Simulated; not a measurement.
# Li2S2O6F2, PBE: a self-consistent calculation at fixed positions

Program: an electronic-structure code (development build), plane waves with its own PAW datasets. The cell is strained, with displaced atoms. It was generated, and needn't be a real material.

## Input

Lengths are in Å, energies in eV and positions fractional. Keys for the starting density, mixing and convergence are left out.

```yaml
crystal:
  lattice:
    - [4.365013, 3.928086, -0.019439]
    - [4.328388, -3.887039, -0.029017]
    - [0.028257, -0.006259, -5.07881]
  atoms:
    - { symbol: Li, position: [0.19596, 0.806362, 0.991796] }
    - { symbol: Li, position: [0.813142, 0.189838, 0.99109] }
    - { symbol: S, position: [0.306119, 0.317454, 0.747772] }
    - { symbol: S, position: [0.701765, 0.699385, 0.27009] }
    - { symbol: O, position: [0.526893, 0.246297, 0.803361] }
    - { symbol: O, position: [0.788434, 0.483378, 0.250658] }
    - { symbol: O, position: [0.470996, 0.776813, 0.212775] }
    - { symbol: O, position: [0.219069, 0.550818, 0.760854] }
    - { symbol: F, position: [0.290725, 0.320645, 0.398396] }
    - { symbol: F, position: [0.700813, 0.704324, 0.602961] }
    - { symbol: O, position: [0.122541, 0.132756, 0.84657] }
    - { symbol: O, position: [0.865209, 0.881134, 0.163552] }
kpoints:
  mp_grid: { grid: [3, 3, 4], shift: [0.0, 0.5, 0.0] }
magnetization:
  spin_polarized: false
scf:
  occupations: { method: fermi_dirac }
  lower_state_search: "off"
hamiltonian:
  pseudopotentials: { kind: paw }
  xc: pbe
basis:
  ecutwfc: 420
```

## Result

- Free energy: -7233.1522 eV per cell, -602.7627 eV per atom (its zero depends on the PAW datasets)
- Energy extrapolated to zero smearing: -7233.1522 eV per cell
- Valence electrons: 68
- k-points at the start of the run: 19
- Spin: not polarised

Electrons near each atom are the smooth valence density's integral over a sphere (radii in Å: Li 1.40, S 1.32, O 0.95, F 0.96). The spheres may overlap, only waves up to 11 Å⁻¹ are summed, and the values aren't ionic charges.

| Atom | Electrons |
|---|---|
| Li 1 | 3.27 |
| Li 2 | 3.25 |
| S 3 | 9.43 |
| S 4 | 10.12 |
| O 5 | 6.09 |
| O 6 | 6.18 |
| O 7 | 6.00 |
| O 8 | 6.02 |
| F 9 | 6.67 |
| F 10 | 6.73 |
| O 11 | 5.68 |
| O 12 | 5.78 |

Long-wave Fourier components of the smooth valence density, as its integral over the cell times exp(-iG·r), in electrons:

| h k l | d, Å | Re | Im |
|---|---|---|---|
| 1 0 0 | 5.839 | -5.55 | 0.06 |
| 0 1 0 | 5.785 | -7.98 | 1.36 |
| 0 0 1 | 5.079 | 3.07 | -0.13 |
| 1 1 0 | 4.346 | -10.5 | 0.77 |
| 1 -1 0 | 3.907 | 18.5 | 1.89 |
| 1 0 1 | 3.843 | 18.6 | -0.83 |
| 0 1 1 | 3.834 | 21.4 | -1.88 |
| 1 0 -1 | 3.821 | -7.92 | -0.37 |
| 0 1 -1 | 3.799 | -3.72 | -0.67 |
| 1 1 1 | 3.321 | 1.72 | 2.25 |
| 1 1 -1 | 3.284 | 21.0 | -1.74 |
| 1 -1 -1 | 3.101 | -8.25 | -0.39 |
| 1 -1 1 | 3.093 | -7.09 | -0.78 |
| 2 0 0 | 2.920 | -15.1 | 0.33 |

This state isn't known to be the ground state.
